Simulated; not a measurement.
# SrHGeGa, PBE: a self-consistent calculation at fixed positions

Program: an electronic-structure code (development build), plane waves with its own PAW datasets. The cell is strained, with displaced atoms. It was generated, and needn't be a real material.

## Input

Lengths are in Å, energies in eV and positions fractional. Keys for the starting density, mixing and convergence are left out.

```yaml
crystal:
  lattice:
    - [4.257253, 0.037936, -0.000308]
    - [-2.095773, 3.785626, -0.047967]
    - [-0.000363, -0.065396, 4.939623]
  atoms:
    - { symbol: Sr, position: [0.009843, 0.998058, 0.990792] }
    - { symbol: H, position: [0.671686, 0.343796, 0.905894] }
    - { symbol: Ge, position: [0.320653, 0.677943, 0.450181] }
    - { symbol: Ga, position: [0.672058, 0.33293, 0.556617] }
kpoints:
  mp_grid: { grid: [5, 5, 4], shift: [0.0, 0.0, 0.0] }
magnetization:
  spin_polarized: false
scf:
  occupations: { method: fermi_dirac, width: 0.0463 }
  lower_state_search: "off"
hamiltonian:
  pseudopotentials: { kind: paw }
  xc: pbe
basis:
  ecutwfc: 420
```

## Result

- Free energy: -11639.8969 eV per cell, -2909.9742 eV per atom (its zero depends on the PAW datasets)
- Energy extrapolated to zero smearing: -11639.8958 eV per cell
- Valence electrons: 38
- k-points at the start of the run: 51
- Spin: not polarised

Electrons near each atom are the smooth valence density's integral over a sphere (radii in Å: Sr 1.40, H 0.66, Ge 1.40, Ga 1.40). The spheres may overlap, only waves up to 11 Å⁻¹ are summed, and the values aren't ionic charges.

| Atom | Electrons |
|---|---|
| Sr 1 | 8.03 |
| H 2 | 0.67 |
| Ge 3 | 13.02 |
| Ga 4 | 12.20 |

Long-wave Fourier components of the smooth valence density, as its integral over the cell times exp(-iG·r), in electrons:

| h k l | d, Å | Re | Im |
|---|---|---|---|
| 0 0 1 | 4.938 | -14.0 | 1.07 |
| 0 1 0 | 3.803 | -4.52 | 0.47 |
| 1 0 0 | 3.743 | -4.10 | -0.60 |
| 1 -1 0 | 3.687 | -6.82 | -1.17 |
| 0 1 -1 | 3.052 | 6.87 | -1.17 |
| 1 0 -1 | 3.001 | 18.1 | 1.17 |
| 0 1 1 | 2.976 | 18.2 | -1.54 |
| 1 -1 1 | 2.973 | 19.8 | -0.57 |
| 1 0 1 | 2.965 | 6.34 | 0.93 |
| 1 -1 -1 | 2.937 | 8.99 | -1.09 |
| 0 0 2 | 2.469 | 16.7 | 0.67 |
| 1 1 0 | 2.195 | 18.6 | -0.36 |
| 1 -2 0 | 2.162 | 18.1 | 1.22 |
| 2 -1 0 | 2.128 | 17.8 | 0.87 |

This state isn't known to be the ground state.
